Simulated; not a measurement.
# Sn4Rh4Ce4, a composed functional: a self-consistent calculation at fixed positions

Program: an electronic-structure code (development build), plane waves with its own PAW datasets. The cell is a known structure type with other elements put in, at an estimated volume. It was generated, and needn't be a real material.

## Input

Lengths are in Å, energies in eV and positions fractional. Keys for the starting density, mixing and convergence are left out.

```yaml
crystal:
  lattice:
    - [7.546552, 0.0, 0.0]
    - [0.0, 4.708464, 0.0]
    - [0.0, 0.0, 7.989878]
  atoms:
    - { symbol: Sn, position: [0.301, 0.25, 0.41] }
    - { symbol: Sn, position: [0.199, 0.75, 0.91] }
    - { symbol: Sn, position: [0.801, 0.25, 0.09] }
    - { symbol: Sn, position: [0.699, 0.75, 0.59] }
    - { symbol: Rh, position: [0.199, 0.25, 0.09] }
    - { symbol: Rh, position: [0.301, 0.75, 0.59] }
    - { symbol: Rh, position: [0.699, 0.25, 0.41] }
    - { symbol: Rh, position: [0.801, 0.75, 0.91] }
    - { symbol: Ce, position: [0.0, 0.25, 0.7] }
    - { symbol: Ce, position: [0.5, 0.75, 0.2] }
    - { symbol: Ce, position: [0.5, 0.25, 0.8] }
    - { symbol: Ce, position: [0.0, 0.75, 0.3] }
kpoints:
  mp_grid: { grid: [3, 4, 3], shift: [0.0, 0.0, 0.5] }
magnetization:
  spin_polarized: false
scf:
  occupations: { method: fermi_dirac }
  lower_state_search: "off"
hamiltonian:
  pseudopotentials: { kind: paw }
  xc: { exchange: rpw86, correlation: pbe }
basis:
  ecutwfc: 420
```

## Result

- Free energy: -76622.9739 eV per cell, -6385.2478 eV per atom (its zero depends on the PAW datasets)
- Energy extrapolated to zero smearing: -76622.5288 eV per cell
- Valence electrons: 172
- k-points at the start of the run: 12
- Spin: not polarised

Electrons near each atom are the smooth valence density's integral over a sphere (radii in Å: Sn 1.40, Rh 1.40, Ce 1.40). The spheres may overlap, only waves up to 11 Å⁻¹ are summed, and the values aren't ionic charges.

| Atom | Electrons |
|---|---|
| Sn 1 | 12.43 |
| Sn 2 | 12.43 |
| Sn 3 | 12.43 |
| Sn 4 | 12.43 |
| Rh 5 | 16.20 |
| Rh 6 | 16.20 |
| Rh 7 | 16.20 |
| Rh 8 | 16.20 |
| Ce 9 | 9.29 |
| Ce 10 | 9.29 |
| Ce 11 | 9.29 |
| Ce 12 | 9.29 |

Long-wave Fourier components of the smooth valence density, as its integral over the cell times exp(-iG·r), in electrons:

| h k l | d, Å | Re | Im |
|---|---|---|---|
| 1 0 1 | 5.486 | 17.3 | 0.00 |
| 1 0 -1 | 5.486 | 17.3 | 0.00 |
| 0 1 1 | 4.056 | -24.0 | 0.00 |
| 0 1 -1 | 4.056 | 24.0 | 0.00 |
| 0 0 2 | 3.995 | 17.6 | 0.00 |
| 2 0 0 | 3.773 | -46.6 | 0.00 |
| 1 1 1 | 3.573 | -9.16 | 0.00 |
| 1 1 -1 | 3.573 | -9.16 | 0.00 |
| 1 -1 1 | 3.573 | 9.16 | 0.00 |
| 1 -1 -1 | 3.573 | 9.16 | 0.00 |
| 1 0 2 | 3.531 | -9.83 | 0.00 |
| 1 0 -2 | 3.531 | 9.83 | 0.00 |
| 2 0 1 | 3.412 | -3.54 | 0.00 |
| 2 0 -1 | 3.412 | 3.54 | 0.00 |

This state isn't known to be the ground state.
